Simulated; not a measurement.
# P3Ca3Cl3Pd2Sr, a composed functional: a self-consistent calculation at fixed positions

Program: an electronic-structure code (development build), plane waves with its own PAW datasets. The cell is a stack of two films. It was generated, and needn't be a real material.

## Input

Lengths are in Å, energies in eV and positions fractional. Keys for the starting density, mixing and convergence are left out.

```yaml
crystal:
  lattice:
    - [5.51868, 0.001941, -0.004614]
    - [-0.00199, -5.726931, -0.070165]
    - [-0.007033, 0.104317, 8.515272]
  atoms:
    - { symbol: P, position: [0.277009, 0.138156, 0.147232] }
    - { symbol: Ca, position: [0.289734, 0.208778, 0.485236] }
    - { symbol: Ca, position: [0.835128, 0.145408, 0.180482] }
    - { symbol: Ca, position: [0.250764, 0.668514, 0.185799] }
    - { symbol: Cl, position: [0.780244, 0.701768, 0.190964] }
    - { symbol: Cl, position: [0.273355, 0.637233, 0.463497] }
    - { symbol: Cl, position: [0.78242, 0.192201, 0.479913] }
    - { symbol: P, position: [0.853423, 0.681284, 0.807965] }
    - { symbol: P, position: [0.530434, 0.586591, 0.867709] }
    - { symbol: Pd, position: [0.106215, 0.343729, 0.847318] }
    - { symbol: Pd, position: [0.140337, 0.892485, 0.859662] }
    - { symbol: Sr, position: [0.59265, 0.149386, 0.849932] }
kpoints:
  mp_grid: { grid: [3, 3, 2], shift: [0.0, 0.5, 0.0] }
magnetization:
  spin_polarized: false
scf:
  occupations: { method: gaussian, width: 0.028 }
  lower_state_search: "off"
hamiltonian:
  pseudopotentials: { kind: paw }
  xc: { exchange: { rpbe: 0.58, b88: 0.42 }, correlation: vwn5 }
basis:
  ecutwfc: 420
```

## Result

- Free energy: -28839.2255 eV per cell, -2403.2688 eV per atom (its zero depends on the PAW datasets)
- Energy extrapolated to zero smearing: -28839.2255 eV per cell
- Valence electrons: 112
- k-points at the start of the run: 10
- Spin: not polarised

Electrons near each atom are the smooth valence density's integral over a sphere (radii in Å: P 1.39, Ca 1.40, Cl 1.28, Pd 1.40, Sr 1.40). The spheres may overlap, only waves up to 11 Å⁻¹ are summed, and the values aren't ionic charges.

| Atom | Electrons |
|---|---|
| P 1 | 4.68 |
| Ca 2 | 8.49 |
| Ca 3 | 8.67 |
| Ca 4 | 8.65 |
| Cl 5 | 6.36 |
| Cl 6 | 6.38 |
| Cl 7 | 6.33 |
| P 8 | 5.50 |
| P 9 | 5.00 |
| Pd 10 | 17.38 |
| Pd 11 | 17.62 |
| Sr 12 | 8.29 |

Long-wave Fourier components of the smooth valence density, as its integral over the cell times exp(-iG·r), in electrons:

| h k l | d, Å | Re | Im |
|---|---|---|---|
| 0 0 1 | 8.513 | 21.1 | 12.3 |
| 0 1 0 | 5.726 | 5.27 | -9.61 |
| 1 0 0 | 5.519 | 17.5 | -21.2 |
| 0 1 -1 | 4.806 | -2.70 | 4.98 |
| 0 1 1 | 4.698 | 9.90 | 7.41 |
| 1 0 -1 | 4.634 | 0.68 | -10.5 |
| 1 0 1 | 4.627 | 21.2 | 5.71 |
| 0 0 2 | 4.257 | -10.1 | 26.7 |
| 1 -1 0 | 3.975 | -3.76 | 4.50 |
| 1 1 0 | 3.972 | 6.88 | 2.96 |
| 1 1 -1 | 3.625 | -2.86 | 3.06 |
| 1 -1 1 | 3.624 | 7.74 | -0.38 |
| 1 -1 -1 | 3.580 | -8.08 | -5.47 |
| 1 1 1 | 3.575 | 6.09 | -11.3 |

This state isn't known to be the ground state.
